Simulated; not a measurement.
# V2As2O10, a composed functional: a self-consistent calculation at fixed positions

Program: an electronic-structure code (development build), plane waves with its own PAW datasets. The cell is a known structure type with other elements put in, at an estimated volume. It was generated, and needn't be a real material.

## Input

Lengths are in Å, energies in eV and positions fractional. Keys for the starting density, mixing and convergence are left out.

```yaml
crystal:
  lattice:
    - [6.50915021, 0.0, 0.0]
    - [0.0, 6.50915021, 0.0]
    - [0.0, 0.0, 4.1802708]
  atoms:
    - { symbol: V, position: [0.25, 0.25, 0.7826] }
    - { symbol: V, position: [0.75, 0.75, 0.2174] }
    - { symbol: As, position: [0.25, 0.75, 0.5] }
    - { symbol: As, position: [0.75, 0.25, 0.5] }
    - { symbol: O, position: [0.25, 0.25, 0.2074] }
    - { symbol: O, position: [0.75, 0.75, 0.7926] }
    - { symbol: O, position: [0.7422, 0.4453, 0.2865] }
    - { symbol: O, position: [0.0547, 0.7422, 0.2865] }
    - { symbol: O, position: [0.7578, 0.0547, 0.2865] }
    - { symbol: O, position: [0.4453, 0.7578, 0.2865] }
    - { symbol: O, position: [0.2578, 0.5547, 0.7135] }
    - { symbol: O, position: [0.9453, 0.2578, 0.7135] }
    - { symbol: O, position: [0.2422, 0.9453, 0.7135] }
    - { symbol: O, position: [0.5547, 0.2422, 0.7135] }
kpoints:
  mp_grid: { grid: [3, 3, 4], shift: [0.5, 0.5, 0.5] }
magnetization:
  spin_polarized: false
scf:
  occupations: { method: fermi_dirac }
  lower_state_search: "off"
hamiltonian:
  pseudopotentials: { kind: paw }
  xc: { exchange: rpw86, correlation: lyp }
basis:
  ecutwfc: 420
```

## Result

- Free energy: -21379.8355 eV per cell, -1527.1311 eV per atom (its zero depends on the PAW datasets)
- Energy extrapolated to zero smearing: -21379.8335 eV per cell
- Valence electrons: 116
- k-points at the start of the run: 6
- Spin: not polarised

Electrons near each atom are the smooth valence density's integral over a sphere (radii in Å: V 1.40, As 1.40, O 0.95). The spheres may overlap, only waves up to 11 Å⁻¹ are summed, and the values aren't ionic charges.

| Atom | Electrons |
|---|---|
| V 1 | 12.66 |
| V 2 | 12.66 |
| As 3 | 19.05 |
| As 4 | 19.05 |
| O 5 | 5.52 |
| O 6 | 5.52 |
| O 7 | 5.95 |
| O 8 | 5.95 |
| O 9 | 5.95 |
| O 10 | 5.95 |
| O 11 | 5.95 |
| O 12 | 5.95 |
| O 13 | 5.95 |
| O 14 | 5.95 |

Long-wave Fourier components of the smooth valence density, as its integral over the cell times exp(-iG·r), in electrons:

| h k l | d, Å | Re | Im |
|---|---|---|---|
| 1 1 0 | 4.603 | 7.57 | 0.00 |
| 1 -1 0 | 4.603 | -7.57 | 0.00 |
| 0 0 1 | 4.180 | -25.6 | 0.00 |
| 0 1 1 | 3.517 | 20.7 | 0.00 |
| 0 1 -1 | 3.517 | -20.7 | 0.00 |
| 1 0 1 | 3.517 | 20.7 | 0.00 |
| 1 0 -1 | 3.517 | -20.7 | 0.00 |
| 0 2 0 | 3.255 | -50.7 | 0.00 |
| 2 0 0 | 3.255 | -50.7 | 0.00 |
| 1 1 1 | 3.095 | -28.4 | 0.00 |
| 1 1 -1 | 3.095 | -28.4 | 0.00 |
| 1 -1 1 | 3.095 | 28.4 | 0.00 |
| 1 -1 -1 | 3.095 | 28.4 | 0.00 |
| 0 2 1 | 2.568 | 13.3 | 0.00 |

This state isn't known to be the ground state.
